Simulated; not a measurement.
# ClO5H5, PBE: a self-consistent calculation at fixed positions

Program: an electronic-structure code (development build), plane waves with its own PAW datasets. The system is an isolated atom, molecule or cluster in a periodic box.

## Input

Lengths are in Å, energies in eV and positions fractional. Keys for the starting density, mixing and convergence are left out.

```yaml
crystal:
  lattice:
    - [12.705803, 0.0, 0.0]
    - [0.0, 13.828659, 0.0]
    - [0.0, 0.0, 13.189056]
  atoms:
    - { symbol: Cl, position: [0.478502189, 0.498604233, 0.507520639] }
    - { symbol: O, position: [0.602089474, 0.491030835, 0.517457742] }
    - { symbol: H, position: [0.620645762, 0.428810754, 0.513679024] }
    - { symbol: O, position: [0.407472088, 0.499681883, 0.616326097] }
    - { symbol: H, position: [0.379354238, 0.449751169, 0.634545456] }
    - { symbol: O, position: [0.412150928, 0.501001146, 0.389257431] }
    - { symbol: H, position: [0.389246111, 0.446821122, 0.365454544] }
    - { symbol: O, position: [0.458671043, 0.376972234, 0.502889911] }
    - { symbol: H, position: [0.451882176, 0.348551524, 0.566812479] }
    - { symbol: O, position: [0.491495107, 0.622481962, 0.513416984] }
    - { symbol: H, position: [0.486644627, 0.651448476, 0.569122362] }
kpoints:
  mp_grid: { grid: [1, 1, 1], shift: [0.0, 0.0, 0.0] }
magnetization:
  spin_polarized: false
scf:
  occupations: { method: fermi_dirac }
  lower_state_search: "off"
hamiltonian:
  pseudopotentials: { kind: paw }
  xc: pbe
basis:
  ecutwfc: 420
```

## Result

- Free energy: -3980.8369 eV per cell, -361.8943 eV per atom (its zero depends on the PAW datasets)
- Energy extrapolated to zero smearing: -3980.8368 eV per cell
- Valence electrons: 42
- k-points at the start of the run: 1
- Spin: not polarised

Electrons near each atom are the smooth valence density's integral over a sphere (radii in Å: Cl 1.28, O 0.95, H 0.66). The spheres may overlap, only waves up to 11 Å⁻¹ are summed, and the values aren't ionic charges.

| Atom | Electrons |
|---|---|
| Cl 1 | 8.08 |
| O 2 | 6.05 |
| H 3 | 1.26 |
| O 4 | 6.05 |
| H 5 | 1.55 |
| O 6 | 5.93 |
| H 7 | 1.37 |
| O 8 | 5.95 |
| H 9 | 1.15 |
| O 10 | 6.01 |
| H 11 | 1.45 |

Long-wave Fourier components of the smooth valence density, as its integral over the cell times exp(-iG·r), in electrons:

| h k l | d, Å | Re | Im |
|---|---|---|---|
| 0 1 0 | 13.829 | -36.8 | -1.10 |
| 0 0 1 | 13.189 | -37.3 | 2.35 |
| 1 0 0 | 12.706 | -36.9 | -6.57 |
| 0 1 1 | 9.544 | 32.1 | -0.95 |
| 0 1 -1 | 9.544 | 32.5 | 2.89 |
| 1 1 0 | 9.356 | 31.1 | 6.48 |
| 1 -1 0 | 9.356 | 32.9 | 5.10 |
| 1 0 1 | 9.150 | 32.9 | 2.47 |
| 1 0 -1 | 9.150 | 33.0 | 6.52 |
| 1 1 1 | 7.631 | -27.2 | -2.80 |
| 1 1 -1 | 7.631 | -27.9 | -5.99 |
| 1 -1 1 | 7.631 | -29.2 | -1.55 |
| 1 -1 -1 | 7.631 | -29.0 | -4.83 |
| 0 2 0 | 6.914 | 24.7 | 1.94 |

This state isn't known to be the ground state.
